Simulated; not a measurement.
# Hg2Cl2, PBEsol with spin-orbit coupling: a self-consistent calculation at fixed positions

Program: an electronic-structure code (development build), plane waves with its own PAW datasets. The cell is a known structure type with other elements put in, at an estimated volume. It was generated, and needn't be a real material.

## Input

Lengths are in Å, energies in eV and positions fractional. Keys for the starting density, mixing and convergence are left out.

```yaml
crystal:
  lattice:
    - [4.698462, 0.0, 0.0]
    - [0.0, 4.698462, 0.0]
    - [0.0, 0.0, 4.077112]
  atoms:
    - { symbol: Hg, position: [0.0, 0.0, 0.0] }
    - { symbol: Cl, position: [0.0, 0.5, 0.5] }
    - { symbol: Cl, position: [0.5, 0.0, 0.5] }
    - { symbol: Hg, position: [0.5, 0.5, 0.0] }
kpoints:
  mp_grid: { grid: [4, 4, 5], shift: [0.5, 0.5, 0.5] }
magnetization:
  noncollinear: true
  spin_orbit: true
scf:
  occupations: { method: fermi_dirac }
hamiltonian:
  pseudopotentials: { kind: paw_fr }
  xc: pbesol
basis:
  ecutwfc: 420
```

## Result

- Free energy: -29537.4026 eV per cell, -7384.3507 eV per atom (its zero depends on the PAW datasets)
- Energy extrapolated to zero smearing: -29537.3447 eV per cell
- Valence electrons: 54
- k-points at the start of the run: 9
- Spin: spinor wavefunctions, with every site's spin moment under 0.01 μB

Electrons near each atom are the smooth valence density's integral over a sphere (radii in Å: Hg 1.40, Cl 1.28). The spheres may overlap, only waves up to 11 Å⁻¹ are summed, and the values aren't ionic charges.

| Atom | Electrons |
|---|---|
| Hg 1 | 18.36 |
| Cl 2 | 6.08 |
| Cl 3 | 6.08 |
| Hg 4 | 18.36 |

Long-wave Fourier components of the smooth valence density, as the integral over the cell of the density times exp(-iG·r), in electrons:

| h k l | d, Å | Re | Im |
|---|---|---|---|
| 0 0 1 | 4.077 | 20.7 | 0.00 |
| 1 1 0 | 3.322 | 19.0 | 0.00 |
| 1 -1 0 | 3.322 | 19.0 | 0.00 |
| 1 1 1 | 2.575 | 27.0 | 0.00 |
| 1 1 -1 | 2.575 | 27.0 | 0.00 |
| 1 -1 1 | 2.575 | 27.0 | 0.00 |
| 1 -1 -1 | 2.575 | 27.0 | 0.00 |
| 0 2 0 | 2.349 | 23.9 | 0.00 |
| 2 0 0 | 2.349 | 23.9 | 0.00 |
| 0 0 2 | 2.039 | 19.0 | 0.00 |
| 0 2 1 | 2.035 | 13.2 | 0.00 |
| 0 2 -1 | 2.035 | 13.2 | 0.00 |
| 2 0 1 | 2.035 | 13.2 | 0.00 |
| 2 0 -1 | 2.035 | 13.2 | 0.00 |

This state isn't known to be the ground state.
